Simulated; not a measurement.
# NCOH5, PBE: a self-consistent calculation at fixed positions

Program: an electronic-structure code (development build), plane waves with its own PAW datasets. The system is an isolated atom, molecule or cluster in a periodic box.

## Input

Lengths are in Å, energies in eV and positions fractional. Keys for the starting density, mixing and convergence are left out.

```yaml
crystal:
  lattice:
    - [11.760551, 0.0, 0.0]
    - [0.0, 12.297454, 0.0]
    - [0.0, 0.0, 12.328053]
  atoms:
    - { symbol: "N", position: [0.462975814, 0.562010776, 0.482975072] }
    - { symbol: C, position: [0.474008276, 0.441901278, 0.481144556] }
    - { symbol: O, position: [0.489300621, 0.591184064, 0.588678277] }
    - { symbol: H, position: [0.52187868, 0.590622914, 0.430148488] }
    - { symbol: H, position: [0.438453189, 0.412365595, 0.40552752] }
    - { symbol: H, position: [0.559122104, 0.419853298, 0.48780273] }
    - { symbol: H, position: [0.425096117, 0.40653655, 0.546258751] }
    - { symbol: H, position: [0.574903883, 0.59346345, 0.59447248] }
kpoints:
  mp_grid: { grid: [1, 1, 1], shift: [0.0, 0.0, 0.0] }
magnetization:
  spin_polarized: false
scf:
  occupations: { method: cold, width: 0.0317 }
  lower_state_search: "off"
hamiltonian:
  pseudopotentials: { kind: paw }
  xc: pbe
basis:
  ecutwfc: 420
```

## Result

- Free energy: -1280.2410 eV per cell, -160.0301 eV per atom (its zero depends on the PAW datasets)
- Energy extrapolated to zero smearing: -1280.2410 eV per cell
- Valence electrons: 20
- k-points at the start of the run: 1
- Spin: not polarised

Electrons near each atom are the smooth valence density's integral over a sphere (radii in Å: N 1.02, C 1.06, O 0.95, H 0.66). The spheres may overlap, only waves up to 11 Å⁻¹ are summed, and the values aren't ionic charges.

| Atom | Electrons |
|---|---|
| N 1 | 5.54 |
| C 2 | 4.76 |
| O 3 | 5.93 |
| H 4 | 0.99 |
| H 5 | 0.89 |
| H 6 | 0.95 |
| H 7 | 0.89 |
| H 8 | 0.96 |

Long-wave Fourier components of the smooth valence density, as its integral over the cell times exp(-iG·r), in electrons:

| h k l | d, Å | Re | Im |
|---|---|---|---|
| 0 0 1 | 12.328 | -18.1 | 2.00 |
| 0 1 0 | 12.297 | -17.2 | 3.27 |
| 1 0 0 | 11.761 | -18.9 | -2.26 |
| 0 1 1 | 8.706 | 13.7 | -4.24 |
| 0 1 -1 | 8.706 | 17.4 | -1.15 |
| 1 0 1 | 8.509 | 16.9 | 0.15 |
| 1 0 -1 | 8.509 | 17.2 | 4.07 |
| 1 1 0 | 8.499 | 16.2 | -1.24 |
| 1 -1 0 | 8.499 | 16.2 | 5.20 |
| 1 1 1 | 6.998 | -12.7 | 2.35 |
| 1 1 -1 | 6.998 | -16.7 | -0.75 |
| 1 -1 1 | 6.998 | -16.3 | -3.03 |
| 1 -1 -1 | 6.998 | -13.0 | -5.99 |
| 0 0 2 | 6.164 | 13.1 | -2.90 |

This state isn't known to be the ground state.
